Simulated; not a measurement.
# BeAs, PBE with spin-orbit coupling: a self-consistent calculation at fixed positions

Program: an electronic-structure code (development build), plane waves with its own PAW datasets. The cell is a known structure type with other elements put in, at an estimated volume. It was generated, and needn't be a real material.

## Input

Lengths are in Å, energies in eV and positions fractional. Keys for the starting density, mixing and convergence are left out.

```yaml
crystal:
  lattice:
    - [0.0, 2.487388, 2.487388]
    - [2.487388, 0.0, 2.487388]
    - [2.487388, 2.487388, 0.0]
  atoms:
    - { symbol: Be, position: [0.0, 0.0, 0.0] }
    - { symbol: As, position: [0.5, 0.5, 0.5] }
kpoints:
  mp_grid: { grid: [6, 6, 6], shift: [0.0, 0.0, 0.0] }
magnetization:
  noncollinear: true
  spin_orbit: true
scf:
  occupations: { method: fermi_dirac }
hamiltonian:
  pseudopotentials: { kind: paw_fr }
  xc: pbe
basis:
  ecutwfc: 420
```

## Result

- Free energy: -4948.5621 eV per cell, -2474.2811 eV per atom (its zero depends on the PAW datasets)
- Energy extrapolated to zero smearing: -4948.5432 eV per cell
- Valence electrons: 17
- k-points at the start of the run: 16
- Spin: spinor wavefunctions, with every site's spin moment under 0.01 μB

Electrons near each atom are the smooth valence density's integral over a sphere (radii in Å: Be 1.31, As 1.40). The spheres may overlap, only waves up to 11 Å⁻¹ are summed, and the values aren't ionic charges.

| Atom | Electrons |
|---|---|
| Be 1 | 1.73 |
| As 2 | 14.02 |

Long-wave Fourier components of the smooth valence density, as its integral over the cell times exp(-iG·r), in electrons:

| h k l | d, Å | Re | Im |
|---|---|---|---|
| 0 0 1 | 2.872 | -9.31 | 0.00 |
| 0 1 0 | 2.872 | -9.31 | 0.00 |
| 1 0 0 | 2.872 | -9.31 | 0.00 |
| 1 1 1 | 2.872 | -9.31 | 0.00 |
| 0 1 1 | 2.487 | 8.93 | 0.00 |
| 1 0 1 | 2.487 | 8.93 | 0.00 |
| 1 1 0 | 2.487 | 8.93 | 0.00 |
| 1 2 1 | 1.759 | 6.16 | 0.00 |
| 2 1 1 | 1.759 | 6.16 | 0.00 |
| 0 1 -1 | 1.759 | 6.16 | 0.00 |
| 1 0 -1 | 1.759 | 6.16 | 0.00 |
| 1 1 2 | 1.759 | 6.16 | 0.00 |
| 1 -1 0 | 1.759 | 6.16 | 0.00 |
| 0 1 2 | 1.500 | -5.15 | 0.00 |

This state isn't known to be the ground state.
